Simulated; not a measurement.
# Co2NdB2, PBE with spin-orbit coupling: a self-consistent calculation at fixed positions

Program: an electronic-structure code (development build), plane waves with its own PAW datasets. The cell is a known structure type with other elements put in, at an estimated volume. It was generated, and needn't be a real material.

## Input

Lengths are in Å, energies in eV and positions fractional. Keys for the starting density, mixing and convergence are left out.

```yaml
crystal:
  lattice:
    - [0.0, 3.73694049, 0.0]
    - [3.73694049, 0.0, 0.0]
    - [1.86847025, 1.86847025, -4.61045113]
  atoms:
    - { symbol: Co, position: [0.75, 0.25, 0.5], spin: 3, spin_axis: [0.0, 1.0, 0.0] }
    - { symbol: Co, position: [0.25, 0.75, 0.5], spin: 3, spin_axis: [0.0, 1.0, 0.0] }
    - { symbol: Nd, position: [0.0, 0.0, 0.0], spin: 3, spin_axis: [0.0, 1.0, 0.0] }
    - { symbol: B, position: [0.362, 0.362, 0.276] }
    - { symbol: B, position: [0.638, 0.638, 0.724] }
kpoints:
  mp_grid: { grid: [5, 5, 4], shift: [0.5, 0.5, 0.0] }
magnetization:
  noncollinear: true
  spin_orbit: true
scf:
  occupations: { method: fermi_dirac, width: 0.1371 }
hamiltonian:
  pseudopotentials: { kind: paw_fr }
  xc: pbe
basis:
  ecutwfc: 420
```

## Result

The moments were held by a constraint that the input above leaves out: spin_locking {"lock_directions": true}.

- Free energy: -17904.7370 eV per cell, -3580.9474 eV per atom (its zero depends on the PAW datasets)
- Energy extrapolated to zero smearing: -17904.5460 eV per cell
- Valence electrons: 54
- k-points at the start of the run: 51
- Spin: spinor wavefunctions
- Total spin moment of the cell: about (0.0, 3.1, 0.0) μB

Electrons near each atom are the smooth valence density's integral over a sphere (radii in Å: Co 1.39, Nd 1.40, B 1.15). The spheres may overlap, only waves up to 11 Å⁻¹ are summed, and the values aren't ionic charges. The spin moments are the program's own, under a smooth weight round each atom that overlaps its neighbours', so an atom can show some of a neighbour's spin and they needn't add up to the total.

| Atom | Electrons | Spin moment (x, y, z), μB |
|---|---|---|
| Co 1 | 17.18 | 0.00, 0.01, 0.00 |
| Co 2 | 17.18 | 0.00, 0.01, 0.00 |
| Nd 3 | 11.64 | 0.00, 2.78, 0.00 |
| B 4 | 2.72 | 0.00, -0.01, 0.00 |
| B 5 | 2.72 | 0.00, -0.01, 0.00 |

Long-wave Fourier components of the smooth valence density, as its integral over the cell times exp(-iG·r), in electrons:

| h k l | d, Å | Re | Im |
|---|---|---|---|
| 0 0 1 | 4.611 | -20.6 | 0.00 |
| 0 1 0 | 3.463 | 5.58 | 0.00 |
| 0 1 1 | 3.463 | 5.58 | 0.00 |
| 1 0 0 | 3.463 | 5.57 | 0.00 |
| 1 0 1 | 3.463 | 5.57 | 0.00 |
| 1 -1 0 | 2.642 | -15.8 | 0.00 |
| 1 1 1 | 2.642 | -15.8 | 0.00 |
| 0 1 -1 | 2.374 | 6.01 | 0.00 |
| 1 0 -1 | 2.374 | 6.00 | 0.00 |
| 0 1 2 | 2.374 | 6.01 | 0.00 |
| 1 0 2 | 2.374 | 6.00 | 0.00 |
| 0 0 2 | 2.305 | 24.1 | 0.00 |
| 1 1 0 | 2.293 | 25.3 | 0.00 |
| 1 1 2 | 2.293 | 25.3 | 0.00 |

An open f shell has many self-consistent states, and a run often ends in a higher one.
